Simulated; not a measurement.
# Ti5Se8Tl, PBE: a self-consistent calculation at fixed positions

Program: an electronic-structure code (development build), plane waves with its own PAW datasets. The cell is strained, with displaced atoms. It was generated, and needn't be a real material.

## Input

Lengths are in Å, energies in eV and positions fractional. Keys for the starting density, mixing and convergence are left out.

```yaml
crystal:
  lattice:
    - [0.000537, 3.761835, -0.018201]
    - [9.056513, -1.879509, 0.003092]
    - [2.150662, 0.045188, -9.437892]
  atoms:
    - { symbol: Ti, position: [0.17263, 0.289194, 0.504733] }
    - { symbol: Ti, position: [0.922495, 0.688749, 0.501721] }
    - { symbol: Ti, position: [0.811248, 0.581716, 0.841827] }
    - { symbol: Ti, position: [0.218706, 0.399854, 0.14943] }
    - { symbol: Se, position: [0.650184, 0.309987, 0.987904] }
    - { symbol: Se, position: [0.364227, 0.649274, 0.011506] }
    - { symbol: Se, position: [0.970202, 0.860462, 0.674139] }
    - { symbol: Se, position: [0.085935, 0.136564, 0.317844] }
    - { symbol: Ti, position: [0.456959, 0.013989, 0.492214] }
    - { symbol: Se, position: [0.256728, 0.510112, 0.695843] }
    - { symbol: Se, position: [0.760212, 0.493159, 0.339205] }
    - { symbol: Se, position: [0.55647, 0.166877, 0.681562] }
    - { symbol: Se, position: [0.379765, 0.822287, 0.324289] }
    - { symbol: Tl, position: [0.986653, 0.991762, 0.992922] }
kpoints:
  mp_grid: { grid: [5, 2, 2], shift: [0.5, 0.5, 0.0] }
magnetization:
  spin_polarized: false
scf:
  occupations: { method: fermi_dirac }
  lower_state_search: "off"
hamiltonian:
  pseudopotentials: { kind: paw }
  xc: pbe
basis:
  ecutwfc: 420
```

## Result

- Free energy: -67708.9402 eV per cell, -4836.3529 eV per atom (its zero depends on the PAW datasets)
- Energy extrapolated to zero smearing: -67708.7518 eV per cell
- Valence electrons: 201
- k-points at the start of the run: 10
- Spin: not polarised

Electrons near each atom are the smooth valence density's integral over a sphere (radii in Å: Ti 1.40, Se 1.40, Tl 1.40). The spheres may overlap, only waves up to 11 Å⁻¹ are summed, and the values aren't ionic charges.

| Atom | Electrons |
|---|---|
| Ti 1 | 10.77 |
| Ti 2 | 10.84 |
| Ti 3 | 10.91 |
| Ti 4 | 10.82 |
| Se 5 | 15.05 |
| Se 6 | 15.15 |
| Se 7 | 15.12 |
| Se 8 | 15.21 |
| Ti 9 | 10.96 |
| Se 10 | 15.13 |
| Se 11 | 15.03 |
| Se 12 | 15.08 |
| Se 13 | 15.06 |
| Tl 14 | 11.10 |

Long-wave Fourier components of the smooth valence density, as the integral over the cell of the density times exp(-iG·r), in electrons:

| h k l | d, Å | Re | Im |
|---|---|---|---|
| 0 0 1 | 9.436 | -18.3 | 2.22 |
| 0 1 0 | 8.829 | -13.7 | -2.84 |
| 0 1 1 | 7.311 | -24.5 | -3.52 |
| 0 1 -1 | 5.831 | -12.9 | -0.26 |
| 0 0 2 | 4.718 | 8.11 | 4.20 |
| 0 1 2 | 4.610 | -4.17 | -4.15 |
| 0 2 0 | 4.415 | 4.67 | -7.03 |
| 0 2 1 | 4.392 | 13.2 | 4.39 |
| 0 1 -2 | 3.822 | 9.73 | 0.42 |
| 0 2 -1 | 3.695 | -7.62 | -1.50 |
| 1 -1 0 | 3.680 | 1.38 | -12.0 |
| 1 0 0 | 3.678 | 3.35 | -13.0 |
| 0 2 2 | 3.655 | -3.27 | 2.89 |
| 1 0 1 | 3.493 | -20.0 | 7.28 |

This state isn't known to be the ground state.
